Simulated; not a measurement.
# Br2N2Hf2, revPBE0: a self-consistent calculation at fixed positions

Program: an electronic-structure code (development build), plane waves with its own PAW datasets. The cell is strained, with displaced atoms. It was generated, and needn't be a real material.

## Input

Lengths are in Å, energies in eV and positions fractional. Keys for the starting density, mixing and convergence are left out.

```yaml
crystal:
  lattice:
    - [4.056797, -0.007544, -0.008189]
    - [-0.006526, 3.498599, -0.001323]
    - [-0.017196, -0.003213, 8.469316]
  atoms:
    - { symbol: Br, position: [0.260796, 0.178941, 0.341695] }
    - { symbol: Br, position: [0.754545, 0.743308, 0.665718] }
    - { symbol: "N", position: [0.235967, 0.257514, 0.949784] }
    - { symbol: "N", position: [0.755388, 0.722684, 0.037373] }
    - { symbol: Hf, position: [0.233118, 0.725314, 0.098675] }
    - { symbol: Hf, position: [0.739587, 0.228648, 0.897583] }
kpoints:
  mp_grid: { grid: [3, 3, 1], shift: [0, 0, 0] }
magnetization:
  spin_polarized: false
scf:
  occupations: { method: fermi_dirac }
hamiltonian:
  pseudopotentials: { kind: paw }
  xc: revpbe0
basis:
  ecutwfc: 420
```

## Result

The hybrid ran on the mesh above. Its free energy and density were then corrected to a 5×5×2 mesh, by adding the change that a revPBE run showed between the two meshes.

- Free energy: -37808.0703 eV per cell, -6301.3450 eV per atom (its zero depends on the PAW datasets)
- Valence electrons: 76
- k-points at the start of the run: 5
- Spin: not polarised

Electrons near each atom are the smooth valence density's integral over a sphere (radii in Å: Br 1.40, N 1.02, Hf 1.40). The spheres may overlap, only waves up to 11 Å⁻¹ are summed, and the values aren't ionic charges.

| Atom | Electrons |
|---|---|
| Br 1 | 6.19 |
| Br 2 | 6.23 |
| N 3 | 5.17 |
| N 4 | 5.20 |
| Hf 5 | 24.33 |
| Hf 6 | 24.41 |

Long-wave Fourier components of the smooth valence density, as its integral over the cell times exp(-iG·r), in electrons:

| h k l | d, Å | Re | Im |
|---|---|---|---|
| 0 0 1 | 8.469 | 42.0 | 1.00 |
| 0 0 2 | 4.235 | 15.8 | 1.10 |
| 1 0 0 | 4.057 | 1.18 | 0.11 |
| 1 0 -1 | 3.664 | 28.4 | 1.59 |
| 1 0 1 | 3.653 | -25.9 | -1.50 |
| 0 1 0 | 3.499 | 0.21 | 0.25 |
| 0 1 -1 | 3.234 | -19.7 | -1.64 |
| 0 1 1 | 3.233 | 16.0 | 2.02 |
| 1 0 -2 | 2.935 | 24.7 | 2.22 |
| 1 0 2 | 2.924 | -23.3 | -3.53 |
| 0 0 3 | 2.823 | -0.86 | -0.17 |
| 0 1 -2 | 2.698 | -38.9 | -4.92 |
| 0 1 2 | 2.696 | 36.3 | 6.20 |
| 1 -1 0 | 2.654 | -21.3 | 0.41 |

This state isn't known to be the ground state.
